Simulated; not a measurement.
# AlAg2ScH6Cs2Be2, r2SCAN: a self-consistent calculation at fixed positions

Program: an electronic-structure code (development build), plane waves with its own PAW datasets. The cell is a stack of two films. It was generated, and needn't be a real material.

## Input

Lengths are in Å, energies in eV and positions fractional. Keys for the starting density, mixing and convergence are left out.

```yaml
crystal:
  lattice:
    - [5.098686, -0.017686, 0.04821]
    - [-0.022701, 6.221025, -0.03987]
    - [0.105402, -0.06791, 11.06145]
  atoms:
    - { symbol: Al, position: [0.638208, 0.056581, 0.110125] }
    - { symbol: Ag, position: [0.142876, 0.276529, 0.094036] }
    - { symbol: Ag, position: [0.158207, 0.777216, 0.111701] }
    - { symbol: Sc, position: [0.676495, 0.537769, 0.108427] }
    - { symbol: H, position: [0.882464, 0.98453, 0.692691] }
    - { symbol: H, position: [0.211313, 0.467405, 0.512039] }
    - { symbol: Cs, position: [0.076989, 0.43712, 0.812019] }
    - { symbol: Cs, position: [0.961751, 0.952078, 0.408329] }
    - { symbol: H, position: [0.559139, 0.140511, 0.834217] }
    - { symbol: H, position: [0.459393, 0.653026, 0.402541] }
    - { symbol: H, position: [0.452773, 0.266745, 0.369586] }
    - { symbol: H, position: [0.569956, 0.761004, 0.836471] }
    - { symbol: Be, position: [0.658282, 0.95803, 0.789279] }
    - { symbol: Be, position: [0.400041, 0.491446, 0.427233] }
kpoints:
  mp_grid: { grid: [4, 3, 2], shift: [0.0, 0.0, 0.0] }
magnetization:
  spin_polarized: false
scf:
  occupations: { method: fermi_dirac }
  lower_state_search: "off"
hamiltonian:
  pseudopotentials: { kind: paw }
  xc: r2scan
basis:
  ecutwfc: 500
```

## Result

- Free energy: -29540.1704 eV per cell, -2110.0122 eV per atom (its zero depends on the PAW datasets)
- Energy extrapolated to zero smearing: -29540.1058 eV per cell
- Valence electrons: 80
- k-points at the start of the run: 14
- Spin: not polarised

Electrons near each atom are the smooth valence density's integral over a sphere (radii in Å: Al 1.40, Ag 1.40, Sc 1.40, H 0.66, Cs 1.40, Be 1.31). The spheres may overlap, only waves up to 11 Å⁻¹ are summed, and the values aren't ionic charges.

| Atom | Electrons |
|---|---|
| Al 1 | 1.74 |
| Ag 2 | 18.02 |
| Ag 3 | 18.00 |
| Sc 4 | 9.25 |
| H 5 | 0.65 |
| H 6 | 0.72 |
| Cs 7 | 6.68 |
| Cs 8 | 6.68 |
| H 9 | 0.73 |
| H 10 | 0.84 |
| H 11 | 0.64 |
| H 12 | 0.69 |
| Be 13 | 2.13 |
| Be 14 | 2.52 |

Long-wave Fourier components of the smooth valence density, as its integral over the cell times exp(-iG·r), in electrons:

| h k l | d, Å | Re | Im |
|---|---|---|---|
| 0 0 1 | 11.059 | 32.7 | -24.9 |
| 0 1 0 | 6.221 | -6.77 | 1.08 |
| 0 0 2 | 5.530 | 8.64 | -28.0 |
| 0 1 -1 | 5.451 | -14.2 | -1.27 |
| 0 1 1 | 5.393 | -4.85 | -2.65 |
| 1 0 0 | 5.098 | 20.7 | -18.7 |
| 1 0 1 | 4.663 | -0.57 | -20.0 |
| 1 0 -1 | 4.597 | 19.2 | -7.17 |
| 0 1 -2 | 4.159 | -2.68 | -7.70 |
| 0 1 2 | 4.107 | 1.79 | 5.06 |
| 1 -1 0 | 3.956 | 5.89 | 2.46 |
| 1 1 0 | 3.930 | 1.36 | -1.61 |
| 1 0 2 | 3.784 | -11.4 | -16.2 |
| 1 -1 1 | 3.752 | -11.8 | -8.90 |

This state isn't known to be the ground state.
